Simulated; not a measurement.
# AuLi2Sb, r2SCAN: a self-consistent calculation at fixed positions

Program: an electronic-structure code (development build), plane waves with its own PAW datasets. The cell matches entry 1510216 of the Crystallography Open Database, at 1.011 times its volume per atom.

## Input

Lengths are in Å, energies in eV and positions fractional. Keys for the starting density, mixing and convergence are left out.

```yaml
crystal:
  lattice:
    - [0.0, 3.233046, 3.233046]
    - [3.233046, 0.0, 3.233046]
    - [3.233046, 3.233046, 0.0]
  atoms:
    - { symbol: Au, position: [0.75, 0.75, 0.75] }
    - { symbol: Li, position: [0.5, 0.5, 0.5] }
    - { symbol: Sb, position: [0.0, 0.0, 0.0] }
    - { symbol: Li, position: [0.25, 0.25, 0.25] }
kpoints:
  mp_grid: { grid: [5, 5, 5], shift: [0.0, 0.0, 0.0] }
magnetization:
  spin_polarized: false
scf:
  occupations: { method: gaussian, width: 0.0406 }
  lower_state_search: "off"
hamiltonian:
  pseudopotentials: { kind: paw }
  xc: r2scan
basis:
  ecutwfc: 500
```

## Result

- Free energy: -20075.1391 eV per cell, -5018.7848 eV per atom (its zero depends on the PAW datasets)
- Energy extrapolated to zero smearing: -20075.1385 eV per cell
- Valence electrons: 40
- k-points at the start of the run: 10
- Spin: not polarised

Electrons near each atom are the smooth valence density's integral over a sphere (radii in Å: Au 1.40, Li 1.40, Sb 1.40). The spheres may overlap, only waves up to 11 Å⁻¹ are summed, and the values aren't ionic charges.

| Atom | Electrons |
|---|---|
| Au 1 | 17.97 |
| Li 2 | 2.71 |
| Sb 3 | 13.25 |
| Li 4 | 2.73 |

Long-wave Fourier components of the smooth valence density, as its integral over the cell times exp(-iG·r), in electrons:

| h k l | d, Å | Re | Im |
|---|---|---|---|
| 0 0 1 | 3.733 | 8.37 | 11.8 |
| 0 1 0 | 3.733 | 8.37 | 11.8 |
| 1 0 0 | 3.733 | 8.37 | 11.8 |
| 1 1 1 | 3.733 | 8.37 | -11.8 |
| 0 1 1 | 3.233 | -3.03 | 0.00 |
| 1 0 1 | 3.233 | -3.03 | 0.00 |
| 1 1 0 | 3.233 | -3.03 | 0.00 |
| 1 2 1 | 2.286 | 18.6 | 0.00 |
| 2 1 1 | 2.286 | 18.6 | 0.00 |
| 0 1 -1 | 2.286 | 18.6 | 0.00 |
| 1 0 -1 | 2.286 | 18.6 | 0.00 |
| 1 1 2 | 2.286 | 18.6 | 0.00 |
| 1 -1 0 | 2.286 | 18.6 | 0.00 |
| 0 1 2 | 1.950 | 4.17 | -5.22 |

This state isn't known to be the ground state.
